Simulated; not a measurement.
# C2O4, PBE: a self-consistent calculation at fixed positions

Program: an electronic-structure code (development build), plane waves with its own PAW datasets. The cell is strained, with displaced atoms. It was generated, and needn't be a real material.

## Input

Lengths are in Å, energies in eV and positions fractional. Keys for the starting density, mixing and convergence are left out.

```yaml
crystal:
  lattice:
    - [-0.019802, 3.511353, -0.025356]
    - [3.497776, -0.019802, -0.015826]
    - [1.752172, 1.766901, -2.987186]
  atoms:
    - { symbol: C, position: [0.99452, 0.99983, 0.006484] }
    - { symbol: C, position: [0.73933, 0.258662, 0.507164] }
    - { symbol: O, position: [0.373987, 0.332013, 0.754998] }
    - { symbol: O, position: [0.636666, 0.128182, 0.241771] }
    - { symbol: O, position: [0.880828, 0.924651, 0.735679] }
    - { symbol: O, position: [0.096292, 0.631059, 0.257859] }
kpoints:
  mp_grid: { grid: [6, 6, 6], shift: [0.0, 0.5, 0.5] }
magnetization:
  spin_polarized: false
scf:
  occupations: { method: methfessel_paxton, width: 0.0615 }
  lower_state_search: "off"
hamiltonian:
  pseudopotentials: { kind: paw }
  xc: pbe
basis:
  ecutwfc: 420
```

## Result

- Free energy: -2764.8715 eV per cell, -460.8119 eV per atom (its zero depends on the PAW datasets)
- Energy extrapolated to zero smearing: -2764.8715 eV per cell
- Valence electrons: 32
- k-points at the start of the run: 108
- Spin: not polarised

Electrons near each atom are the smooth valence density's integral over a sphere (radii in Å: C 1.06, O 0.95). The spheres may overlap, only waves up to 11 Å⁻¹ are summed, and the values aren't ionic charges.

| Atom | Electrons |
|---|---|
| C 1 | 5.67 |
| C 2 | 5.72 |
| O 3 | 6.24 |
| O 4 | 6.01 |
| O 5 | 6.12 |
| O 6 | 6.10 |

Long-wave Fourier components of the smooth valence density, as its integral over the cell times exp(-iG·r), in electrons:

| h k l | d, Å | Re | Im |
|---|---|---|---|
| 1 0 1 | 3.041 | 2.26 | -2.67 |
| 0 1 1 | 3.025 | 3.90 | 2.90 |
| 1 0 0 | 3.002 | 2.67 | 2.70 |
| 0 1 0 | 3.001 | 3.62 | -3.68 |
| 0 0 1 | 2.966 | -0.25 | 0.03 |
| 1 -1 0 | 2.492 | -0.14 | -0.72 |
| 1 1 1 | 2.464 | 0.19 | 0.29 |
| 1 -1 1 | 1.912 | 1.39 | 11.3 |
| 1 1 2 | 1.911 | 2.38 | -11.6 |
| 1 -1 -1 | 1.905 | 2.34 | -11.0 |
| 1 1 0 | 1.880 | 2.04 | 11.0 |
| 2 0 1 | 1.756 | -8.32 | -0.43 |
| 0 2 1 | 1.749 | -7.68 | 0.16 |
| 1 0 2 | 1.734 | 1.03 | 0.27 |

This state isn't known to be the ground state.
